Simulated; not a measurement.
# Ge8Tb4Li4, a composed functional +U: a self-consistent calculation at fixed positions

Program: an electronic-structure code (development build), plane waves with its own PAW datasets. The cell is a known structure type with other elements put in, at an estimated volume. It was generated, and needn't be a real material.

## Input

Lengths are in Å, energies in eV and positions fractional. Keys for the starting density, mixing and convergence are left out.

```yaml
crystal:
  lattice:
    - [7.895713, 0.0, 0.0]
    - [0.0, 3.885511, 0.0]
    - [0.0, 0.0, 10.767451]
  atoms:
    - { symbol: Ge, position: [0.22444, 0.25, 0.06658] }
    - { symbol: Ge, position: [0.27556, 0.75, 0.56658] }
    - { symbol: Ge, position: [0.72444, 0.25, 0.43342] }
    - { symbol: Ge, position: [0.77556, 0.75, 0.93342] }
    - { symbol: Ge, position: [0.16592, 0.25, 0.67761] }
    - { symbol: Ge, position: [0.33408, 0.75, 0.17761] }
    - { symbol: Ge, position: [0.66592, 0.25, 0.82239] }
    - { symbol: Ge, position: [0.83408, 0.75, 0.32239] }
    - { symbol: Tb, position: [0.13576, 0.25, 0.36577] }
    - { symbol: Tb, position: [0.36424, 0.75, 0.86577] }
    - { symbol: Tb, position: [0.63576, 0.25, 0.13423] }
    - { symbol: Tb, position: [0.86424, 0.75, 0.63423] }
    - { symbol: Li, position: [0.4973, 0.25, 0.613] }
    - { symbol: Li, position: [0.0027, 0.75, 0.113] }
    - { symbol: Li, position: [0.9973, 0.25, 0.887] }
    - { symbol: Li, position: [0.5027, 0.75, 0.387] }
kpoints:
  mp_grid: { grid: [3, 5, 2], shift: [0.5, 0.0, 0.0] }
magnetization:
  spin_polarized: false
scf:
  occupations: { method: fermi_dirac }
hamiltonian:
  pseudopotentials: { kind: paw }
  xc: { exchange: r2scan, correlation: pbesol }
  hubbard:
    projectors: all-electron-ortho-atomic
    sites: [{ species: Tb, l: f, u_eff: 5.36 }]
basis:
  ecutwfc: 500
```

## Result

- Free energy: -75148.0696 eV per cell, -4696.7544 eV per atom (its zero depends on the PAW datasets)
- Energy extrapolated to zero smearing: -75147.9673 eV per cell
- Valence electrons: 200
- k-points at the start of the run: 12
- Spin: not polarised

Electrons near each atom are the smooth valence density's integral over a sphere (radii in Å: Ge 1.40, Tb 1.40, Li 1.40). The spheres may overlap, only waves up to 11 Å⁻¹ are summed, and the values aren't ionic charges.

| Atom | Electrons |
|---|---|
| Ge 1 | 13.15 |
| Ge 2 | 13.15 |
| Ge 3 | 13.15 |
| Ge 4 | 13.15 |
| Ge 5 | 13.15 |
| Ge 6 | 13.15 |
| Ge 7 | 13.15 |
| Ge 8 | 13.15 |
| Tb 9 | 16.62 |
| Tb 10 | 16.62 |
| Tb 11 | 16.62 |
| Tb 12 | 16.62 |
| Li 13 | 2.82 |
| Li 14 | 2.82 |
| Li 15 | 2.82 |
| Li 16 | 2.82 |

Eigenvalues of the Hubbard occupation matrices (for one spin):

- Tb 9 4f: 0.01 0.02 0.03 1.00 1.00 1.00 1.00
- Tb 10 4f: 0.01 0.02 0.03 1.00 1.00 1.00 1.00
- Tb 11 4f: 0.01 0.02 0.03 1.00 1.00 1.00 1.00
- Tb 12 4f: 0.01 0.02 0.03 1.00 1.00 1.00 1.00

Long-wave Fourier components of the smooth valence density, as its integral over the cell times exp(-iG·r), in electrons:

| h k l | d, Å | Re | Im |
|---|---|---|---|
| 1 0 1 | 6.367 | -24.9 | 0.00 |
| 1 0 -1 | 6.367 | -24.9 | 0.00 |
| 0 0 2 | 5.384 | -3.08 | 0.00 |
| 1 0 2 | 4.448 | -22.3 | 0.00 |
| 1 0 -2 | 4.448 | 22.3 | 0.00 |
| 2 0 0 | 3.948 | -62.6 | 0.00 |
| 2 0 1 | 3.707 | -11.3 | 0.00 |
| 2 0 -1 | 3.707 | 11.3 | 0.00 |
| 0 1 1 | 3.655 | -12.0 | 0.00 |
| 0 1 -1 | 3.655 | 12.0 | 0.00 |
| 1 1 1 | 3.317 | 2.86 | 0.00 |
| 1 1 -1 | 3.317 | 2.86 | 0.00 |
| 1 -1 1 | 3.317 | -2.86 | 0.00 |
| 1 -1 -1 | 3.317 | -2.86 | 0.00 |

This state isn't known to be the ground state.
